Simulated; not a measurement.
# Ca8F15N, r2SCAN: a self-consistent calculation at fixed positions

Program: an electronic-structure code (development build), plane waves with its own PAW datasets. The cell is a crystal's, with a point defect. It was generated, and needn't be a real material.

## Input

Lengths are in Å, energies in eV and positions fractional. Keys for the starting density, mixing and convergence are left out.

```yaml
crystal:
  lattice:
    - [0.0, 5.42427829, 5.42427829]
    - [5.42427829, 0.0, 5.42427829]
    - [5.42427829, 5.42427829, 0.0]
  atoms:
    - { symbol: Ca, position: [0.0, 0.0, 0.0] }
    - { symbol: Ca, position: [0.0, 0.0, 0.5] }
    - { symbol: Ca, position: [0.0, 0.5, 0.0] }
    - { symbol: Ca, position: [0.0, 0.5, 0.5] }
    - { symbol: Ca, position: [0.5, 0.0, 0.0] }
    - { symbol: Ca, position: [0.5, 0.0, 0.5] }
    - { symbol: Ca, position: [0.5, 0.5, 0.0] }
    - { symbol: Ca, position: [0.5, 0.5, 0.5] }
    - { symbol: F, position: [0.125, 0.125, 0.125] }
    - { symbol: F, position: [0.125, 0.125, 0.625] }
    - { symbol: F, position: [0.125, 0.625, 0.125] }
    - { symbol: F, position: [0.125, 0.625, 0.625] }
    - { symbol: F, position: [0.625, 0.125, 0.125] }
    - { symbol: F, position: [0.625, 0.125, 0.625] }
    - { symbol: F, position: [0.625, 0.625, 0.125] }
    - { symbol: F, position: [0.625, 0.625, 0.625] }
    - { symbol: F, position: [0.375, 0.375, 0.375] }
    - { symbol: F, position: [0.375, 0.375, 0.875] }
    - { symbol: F, position: [0.375, 0.875, 0.375] }
    - { symbol: F, position: [0.375, 0.875, 0.875] }
    - { symbol: F, position: [0.875, 0.375, 0.375] }
    - { symbol: F, position: [0.875, 0.375, 0.875] }
    - { symbol: F, position: [0.875, 0.875, 0.375] }
    - { symbol: "N", position: [0.875, 0.875, 0.875] }
kpoints:
  mp_grid: { grid: [3, 3, 3], shift: [0.0, 0.0, 0.0] }
magnetization:
  spin_polarized: true
  initial_magnetization: 2.0
scf:
  occupations: { method: gaussian, width: 0.0635 }
hamiltonian:
  pseudopotentials: { kind: paw }
  xc: r2scan
basis:
  ecutwfc: 500
```

## Result

- Free energy: -27153.8669 eV per cell, -1131.4111 eV per atom (its zero depends on the PAW datasets)
- Energy extrapolated to zero smearing: -27153.8669 eV per cell
- Valence electrons: 190
- k-points at the start of the run: 14 (the crystal's symmetry wasn't imposed)
- Spin: collinear
- Total spin moment of the cell: about 2.0 μB

Electrons near each atom are the smooth valence density's integral over a sphere (radii in Å: Ca 1.40, F 0.96, N 1.02). The spheres may overlap, only waves up to 11 Å⁻¹ are summed, and the values aren't ionic charges. The spin moments are the program's own, from other spheres that don't overlap.

| Atom | Electrons | Spin moment, μB |
|---|---|---|
| Ca 1 | 8.55 | 0.02 |
| Ca 2 | 8.57 | 0.00 |
| Ca 3 | 8.57 | 0.00 |
| Ca 4 | 8.52 | 0.00 |
| Ca 5 | 8.55 | 0.02 |
| Ca 6 | 8.52 | 0.00 |
| Ca 7 | 8.52 | 0.00 |
| Ca 8 | 8.52 | 0.00 |
| F 9 | 6.77 | 0.01 |
| F 10 | 6.77 | 0.01 |
| F 11 | 6.77 | 0.01 |
| F 12 | 6.77 | 0.03 |
| F 13 | 6.77 | 0.02 |
| F 14 | 6.77 | 0.01 |
| F 15 | 6.77 | 0.01 |
| F 16 | 6.77 | 0.00 |
| F 17 | 6.77 | 0.00 |
| F 18 | 6.78 | 0.00 |
| F 19 | 6.78 | 0.00 |
| F 20 | 6.78 | 0.00 |
| F 21 | 6.77 | 0.00 |
| F 22 | 6.78 | 0.00 |
| F 23 | 6.78 | 0.00 |
| N 24 | 4.51 | 1.54 |

Long-wave Fourier components of the smooth valence density, as its integral over the cell times exp(-iG·r), in electrons:

| h k l | d, Å | Re | Im |
|---|---|---|---|
| 0 0 1 | 6.263 | -1.48 | -1.50 |
| 0 1 0 | 6.263 | -1.48 | -1.50 |
| 1 0 0 | 6.263 | -1.44 | -1.45 |
| 1 1 1 | 6.263 | 1.44 | -1.45 |
| 0 1 1 | 5.424 | 0.00 | -2.07 |
| 1 0 1 | 5.424 | 0.00 | -2.14 |
| 1 1 0 | 5.424 | 0.00 | -2.14 |
| 1 1 2 | 3.836 | 2.13 | 0.01 |
| 1 -1 0 | 3.836 | -2.13 | 0.01 |
| 0 1 -1 | 3.836 | -2.35 | 0.00 |
| 1 0 -1 | 3.836 | -2.13 | 0.01 |
| 1 2 1 | 3.836 | 2.13 | 0.01 |
| 2 1 1 | 3.836 | 2.06 | 0.00 |
| 0 2 1 | 3.271 | 1.52 | -1.50 |

This state isn't known to be the ground state.
